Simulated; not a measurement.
# Ge2Ag2La, a composed functional: a self-consistent calculation at fixed positions

Program: an electronic-structure code (development build), plane waves with its own PAW datasets. The cell is a crystal's, with a point defect. It was generated, and needn't be a real material.

## Input

Lengths are in Å, energies in eV and positions fractional. Keys for the starting density, mixing and convergence are left out.

```yaml
crystal:
  lattice:
    - [2.191582, 3.809638, -0.030419]
    - [-2.219413, 3.825706, 0.047429]
    - [-0.134854, 0.017013, 7.808064]
  atoms:
    - { symbol: Ge, position: [0.294082, 0.390316, 0.470953] }
    - { symbol: Ge, position: [0.628954, 0.671699, 0.971348] }
    - { symbol: Ag, position: [0.350728, 0.353854, 0.010756] }
    - { symbol: Ag, position: [0.652615, 0.719749, 0.507875] }
    - { symbol: La, position: [0.040382, 0.00165, 0.754062] }
kpoints:
  mp_grid: { grid: [5, 5, 3], shift: [0.5, 0.5, 0.5] }
magnetization:
  spin_polarized: false
scf:
  occupations: { method: gaussian, width: 0.2703 }
  lower_state_search: "off"
hamiltonian:
  pseudopotentials: { kind: paw }
  xc: { exchange: pbe, correlation: pbe }
basis:
  ecutwfc: 420
```

## Result

- Free energy: -30020.6261 eV per cell, -6004.1252 eV per atom (its zero depends on the PAW datasets)
- Energy extrapolated to zero smearing: -30020.5412 eV per cell
- Valence electrons: 77
- k-points at the start of the run: 38
- Spin: not polarised

Electrons near each atom are the smooth valence density's integral over a sphere (radii in Å: Ge 1.40, Ag 1.40, La 1.40). The spheres may overlap, only waves up to 11 Å⁻¹ are summed, and the values aren't ionic charges.

| Atom | Electrons |
|---|---|
| Ge 1 | 12.85 |
| Ge 2 | 13.10 |
| Ag 3 | 18.20 |
| Ag 4 | 18.21 |
| La 5 | 8.27 |

Long-wave Fourier components of the smooth valence density, as its integral over the cell times exp(-iG·r), in electrons:

| h k l | d, Å | Re | Im |
|---|---|---|---|
| 0 0 1 | 7.804 | 0.24 | 8.85 |
| 0 0 2 | 3.902 | 44.0 | 4.70 |
| 0 1 0 | 3.830 | -19.5 | 5.42 |
| 1 1 0 | 3.818 | -16.5 | 1.60 |
| 1 0 0 | 3.806 | -22.0 | -3.80 |
| 0 1 1 | 3.483 | -6.85 | -3.10 |
| 1 0 -1 | 3.459 | -1.16 | -9.30 |
| 1 1 1 | 3.435 | 12.9 | 8.59 |
| 1 1 -1 | 3.424 | 0.59 | -0.60 |
| 0 1 -1 | 3.395 | 1.63 | -14.6 |
| 1 0 1 | 3.384 | -7.56 | -1.21 |
| 0 1 2 | 2.779 | -24.4 | 1.69 |
| 1 0 -2 | 2.764 | -25.8 | 0.37 |
| 1 1 2 | 2.735 | -19.9 | 2.48 |

This state isn't known to be the ground state.
